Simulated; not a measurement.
# GdN5, r2SCAN: a self-consistent calculation at fixed positions

Program: an electronic-structure code (development build), plane waves with its own PAW datasets. The system is an isolated atom, molecule or cluster in a periodic box.

## Input

Lengths are in Å, energies in eV and positions fractional. Keys for the starting density, mixing and convergence are left out.

```yaml
crystal:
  lattice:
    - [12.641343, 0.0, 0.0]
    - [0.0, 12.641343, 0.0]
    - [0.0, 0.0, 12.641343]
  atoms:
    - { symbol: Gd, position: [0.5, 0.5, 0.5] }
    - { symbol: "N", position: [0.695832987, 0.5, 0.5] }
    - { symbol: "N", position: [0.402083507, 0.669596341, 0.5] }
    - { symbol: "N", position: [0.402083507, 0.330403659, 0.5] }
    - { symbol: "N", position: [0.5, 0.5, 0.695832987] }
    - { symbol: "N", position: [0.5, 0.5, 0.304167013] }
kpoints:
  mp_grid: { grid: [1, 1, 1], shift: [0.0, 0.0, 0.0] }
magnetization:
  spin_polarized: false
scf:
  occupations: { method: fermi_dirac, width: 0.0117 }
hamiltonian:
  pseudopotentials: { kind: paw }
  xc: r2scan
basis:
  ecutwfc: 500
```

## Result

- Free energy: -11232.6343 eV per cell, -1872.1057 eV per atom (its zero depends on the PAW datasets)
- Energy extrapolated to zero smearing: -11232.6201 eV per cell
- Valence electrons: 43
- k-points at the start of the run: 1 (the crystal's symmetry wasn't imposed)
- Spin: not polarised

Electrons near each atom are the smooth valence density's integral over a sphere (radii in Å: Gd 1.40, N 1.02). The spheres may overlap, only waves up to 11 Å⁻¹ are summed, and the values aren't ionic charges.

| Atom | Electrons |
|---|---|
| Gd 1 | 15.71 |
| N 2 | 4.14 |
| N 3 | 4.14 |
| N 4 | 4.14 |
| N 5 | 4.13 |
| N 6 | 4.13 |

Long-wave Fourier components of the smooth valence density, as its integral over the cell times exp(-iG·r), in electrons:

| h k l | d, Å | Re | Im |
|---|---|---|---|
| 0 0 1 | 12.641 | -35.0 | 0.01 |
| 0 1 0 | 12.641 | -36.5 | 0.00 |
| 1 0 0 | 12.641 | -36.5 | -1.07 |
| 0 1 1 | 8.939 | 28.9 | 0.00 |
| 0 1 -1 | 8.939 | 28.9 | 0.00 |
| 1 0 1 | 8.939 | 28.9 | 1.04 |
| 1 0 -1 | 8.939 | 28.9 | 1.04 |
| 1 1 0 | 8.939 | 31.3 | -1.89 |
| 1 -1 0 | 8.939 | 31.3 | -1.89 |
| 1 1 1 | 7.298 | -24.1 | 1.84 |
| 1 1 -1 | 7.298 | -24.1 | 1.83 |
| 1 -1 1 | 7.298 | -24.1 | 1.84 |
| 1 -1 -1 | 7.298 | -24.1 | 1.83 |
| 0 0 2 | 6.321 | 21.8 | -0.01 |

This state isn't known to be the ground state.
